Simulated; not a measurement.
# CoH5O, PBE: a self-consistent calculation at fixed positions

Program: an electronic-structure code (development build), plane waves with its own PAW datasets. The system is an isolated atom, molecule or cluster in a periodic box.

## Input

Lengths are in Å, energies in eV and positions fractional. Keys for the starting density, mixing and convergence are left out.

```yaml
crystal:
  lattice:
    - [15.968941, 0.0, 0.0]
    - [0.0, 15.968941, 0.0]
    - [0.0, 0.0, 15.968941]
  atoms:
    - { symbol: Co, position: [0.5, 0.5, 0.5] }
    - { symbol: H, position: [0.556672449, 0.556672449, 0.556672449] }
    - { symbol: H, position: [0.556672449, 0.443327551, 0.443327551] }
    - { symbol: H, position: [0.443327551, 0.556672449, 0.443327551] }
    - { symbol: O, position: [0.434483953, 0.434483953, 0.565516047] }
    - { symbol: H, position: [0.433280543, 0.433280543, 0.626235116] }
    - { symbol: H, position: [0.393603437, 0.393603437, 0.546880904] }
kpoints:
  mp_grid: { grid: [1, 1, 1], shift: [0.0, 0.0, 0.0] }
magnetization:
  spin_polarized: false
scf:
  occupations: { method: fermi_dirac }
  lower_state_search: "off"
hamiltonian:
  pseudopotentials: { kind: paw }
  xc: pbe
basis:
  ecutwfc: 420
```

## Result

- Free energy: -5767.8348 eV per cell, -823.9764 eV per atom (its zero depends on the PAW datasets)
- Energy extrapolated to zero smearing: -5767.7102 eV per cell
- Valence electrons: 28
- k-points at the start of the run: 1
- Spin: not polarised

Electrons near each atom are the smooth valence density's integral over a sphere (radii in Å: Co 1.39, H 0.66, O 0.95). The spheres may overlap, only waves up to 11 Å⁻¹ are summed, and the values aren't ionic charges.

| Atom | Electrons |
|---|---|
| Co 1 | 17.10 |
| H 2 | 0.63 |
| H 3 | 0.63 |
| H 4 | 0.63 |
| O 5 | 6.05 |
| H 6 | 1.03 |
| H 7 | 1.03 |

Long-wave Fourier components of the smooth valence density, as its integral over the cell times exp(-iG·r), in electrons:

| h k l | d, Å | Re | Im |
|---|---|---|---|
| 0 0 1 | 15.969 | -26.6 | 2.78 |
| 0 1 0 | 15.969 | -26.7 | -2.78 |
| 1 0 0 | 15.969 | -26.7 | -2.78 |
| 0 1 1 | 11.292 | 26.6 | -0.01 |
| 0 1 -1 | 11.292 | 24.2 | 4.94 |
| 1 0 1 | 11.292 | 26.6 | -0.01 |
| 1 0 -1 | 11.292 | 24.2 | 4.94 |
| 1 1 0 | 11.292 | 24.2 | 4.91 |
| 1 -1 0 | 11.292 | 26.7 | 0.00 |
| 1 1 1 | 9.220 | -25.4 | -2.82 |
| 1 1 -1 | 9.220 | -21.1 | -5.87 |
| 1 -1 1 | 9.220 | -25.4 | 2.89 |
| 1 -1 -1 | 9.220 | -25.4 | -2.89 |
| 0 0 2 | 7.984 | 23.0 | -4.73 |

This state isn't known to be the ground state.
